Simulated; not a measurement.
# Y3Sn3, PBE: a self-consistent calculation at fixed positions

Program: an electronic-structure code (development build), plane waves with its own PAW datasets. The cell is a known structure type with other elements put in, at an estimated volume. It was generated, and needn't be a real material.

## Input

Lengths are in Å, energies in eV and positions fractional. Keys for the starting density, mixing and convergence are left out.

```yaml
crystal:
  lattice:
    - [5.786005, 0.0, 0.0]
    - [0.0, 3.558897, 0.0]
    - [-2.168845, 0.0, 8.386305]
  atoms:
    - { symbol: "Y", position: [0.263, 0.5, 0.336] }
    - { symbol: "Y", position: [0.737, 0.5, 0.664] }
    - { symbol: Sn, position: [0.234, 0.0, 0.66] }
    - { symbol: Sn, position: [0.766, 0.0, 0.34] }
    - { symbol: "Y", position: [0.5, 0.5, 0.0] }
    - { symbol: Sn, position: [0.0, 0.0, 0.0] }
kpoints:
  mp_grid: { grid: [3, 5, 2], shift: [0.0, 0.5, 0.0] }
magnetization:
  spin_polarized: false
scf:
  occupations: { method: gaussian, width: 0.2843 }
  lower_state_search: "off"
hamiltonian:
  pseudopotentials: { kind: paw }
  xc: pbe
basis:
  ecutwfc: 420
```

## Result

- Free energy: -29622.0206 eV per cell, -4937.0034 eV per atom (its zero depends on the PAW datasets)
- Energy extrapolated to zero smearing: -29621.8889 eV per cell
- Valence electrons: 75
- k-points at the start of the run: 12
- Spin: not polarised

Electrons near each atom are the smooth valence density's integral over a sphere (radii in Å: Y 1.40, Sn 1.40). The spheres may overlap, only waves up to 11 Å⁻¹ are summed, and the values aren't ionic charges.

| Atom | Electrons |
|---|---|
| Y 1 | 8.83 |
| Y 2 | 8.83 |
| Sn 3 | 12.23 |
| Sn 4 | 12.23 |
| Y 5 | 8.82 |
| Sn 6 | 12.21 |

Long-wave Fourier components of the smooth valence density, as its integral over the cell times exp(-iG·r), in electrons:

| h k l | d, Å | Re | Im |
|---|---|---|---|
| 0 0 1 | 8.386 | -1.22 | 0.00 |
| 1 0 0 | 5.602 | 4.13 | 0.00 |
| 1 0 -1 | 5.313 | -2.47 | 0.00 |
| 1 0 1 | 4.198 | 7.85 | 0.00 |
| 0 0 2 | 4.193 | 1.93 | 0.00 |
| 1 0 -2 | 3.851 | 8.85 | 0.00 |
| 0 1 0 | 3.559 | 9.49 | 0.00 |
| 0 1 1 | 3.276 | -0.46 | 0.00 |
| 0 1 -1 | 3.276 | -0.46 | 0.00 |
| 1 0 2 | 3.014 | -2.99 | 0.00 |
| 1 1 0 | 3.004 | 15.8 | 0.00 |
| 1 -1 0 | 3.004 | 15.8 | 0.00 |
| 1 1 -1 | 2.957 | -10.4 | 0.00 |
| 1 -1 -1 | 2.957 | -10.4 | 0.00 |

This state isn't known to be the ground state.
